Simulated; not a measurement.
# V2As2Na2O10, PBE: a self-consistent calculation at fixed positions

Program: an electronic-structure code (development build), plane waves with its own PAW datasets. The cell is a slab in vacuum. It was generated, and needn't be a real material.

## Input

Lengths are in Å, energies in eV and positions fractional. Keys for the starting density, mixing and convergence are left out.

```yaml
crystal:
  lattice:
    - [6.543363, 0.0, 0.0]
    - [-2.85034, -6.602793, 0.0]
    - [0.0, 0.0, 25.08200586]
  atoms:
    - { symbol: V, position: [0.819351, 0.087976, 0.63591676] }
    - { symbol: V, position: [0.298768, 0.000867, 0.46231307] }
    - { symbol: As, position: [0.260258, 0.272023, 0.34024561] }
    - { symbol: As, position: [0.82921, 0.811411, 0.5204802] }
    - { symbol: Na, position: [0.242403, 0.726489, 0.33888837] }
    - { symbol: Na, position: [0.797548, 0.325252, 0.5114977] }
    - { symbol: O, position: [0.866173, 0.820859, 0.61226452] }
    - { symbol: O, position: [0.287544, 0.277589, 0.43082561] }
    - { symbol: O, position: [0.927216, 0.205555, 0.56305612] }
    - { symbol: O, position: [0.155852, 0.888613, 0.37779587] }
    - { symbol: O, position: [0.175704, 0.180758, 0.66111163] }
    - { symbol: O, position: [0.973849, 0.953831, 0.48480852] }
    - { symbol: O, position: [0.646931, 0.878851, 0.34961871] }
    - { symbol: O, position: [0.419306, 0.168731, 0.53787234] }
    - { symbol: O, position: [0.52576, 0.957926, 0.60618666] }
    - { symbol: O, position: [0.585914, 0.12092, 0.43293001] }
kpoints:
  mp_grid: { grid: [3, 3, 1], shift: [0.0, 0.0, 0.0] }
magnetization:
  spin_polarized: false
scf:
  occupations: { method: cold, width: 0.133 }
  lower_state_search: "off"
hamiltonian:
  pseudopotentials: { kind: paw }
  xc: pbe
efield:
  axis: 3
  dipole_correction: true
basis:
  ecutwfc: 420
```

## Result

- Free energy: -24154.7570 eV per cell, -1509.6723 eV per atom (its zero depends on the PAW datasets)
- Energy extrapolated to zero smearing: -24154.7474 eV per cell
- Valence electrons: 134
- k-points at the start of the run: 5
- Spin: not polarised

Electrons near each atom are the smooth valence density's integral over a sphere (radii in Å: V 1.40, As 1.40, Na 1.40, O 0.95). The spheres may overlap, only waves up to 11 Å⁻¹ are summed, and the values aren't ionic charges.

| Atom | Electrons |
|---|---|
| V 1 | 11.96 |
| V 2 | 12.05 |
| As 3 | 13.33 |
| As 4 | 15.64 |
| Na 5 | 8.87 |
| Na 6 | 8.54 |
| O 7 | 5.33 |
| O 8 | 5.32 |
| O 9 | 5.44 |
| O 10 | 5.43 |
| O 11 | 5.22 |
| O 12 | 6.20 |
| O 13 | 5.19 |
| O 14 | 5.28 |
| O 15 | 5.35 |
| O 16 | 5.40 |

Long-wave Fourier components of the smooth valence density, as its integral over the cell times exp(-iG·r), in electrons:

| h k l | d, Å | Re | Im |
|---|---|---|---|
| 0 0 1 | 25.082 | -106 | -9.00 |
| 0 0 2 | 12.541 | 43.2 | 7.17 |
| 0 0 3 | 8.361 | 7.73 | 4.30 |
| 0 1 0 | 6.603 | 51.5 | -15.6 |
| 0 1 1 | 6.385 | -38.2 | 19.0 |
| 0 1 -1 | 6.385 | -46.9 | 4.37 |
| 0 0 4 | 6.271 | -16.6 | -13.3 |
| 1 0 0 | 6.008 | 9.09 | -4.66 |
| 0 1 2 | 5.843 | 17.5 | -11.7 |
| 0 1 -2 | 5.843 | 25.1 | 4.49 |
| 1 0 1 | 5.842 | -36.8 | 7.45 |
| 1 0 -1 | 5.842 | 21.5 | -12.8 |
| 1 -1 0 | 5.711 | 16.4 | -2.19 |
| 1 -1 1 | 5.568 | -21.6 | 8.11 |

This state isn't known to be the ground state.
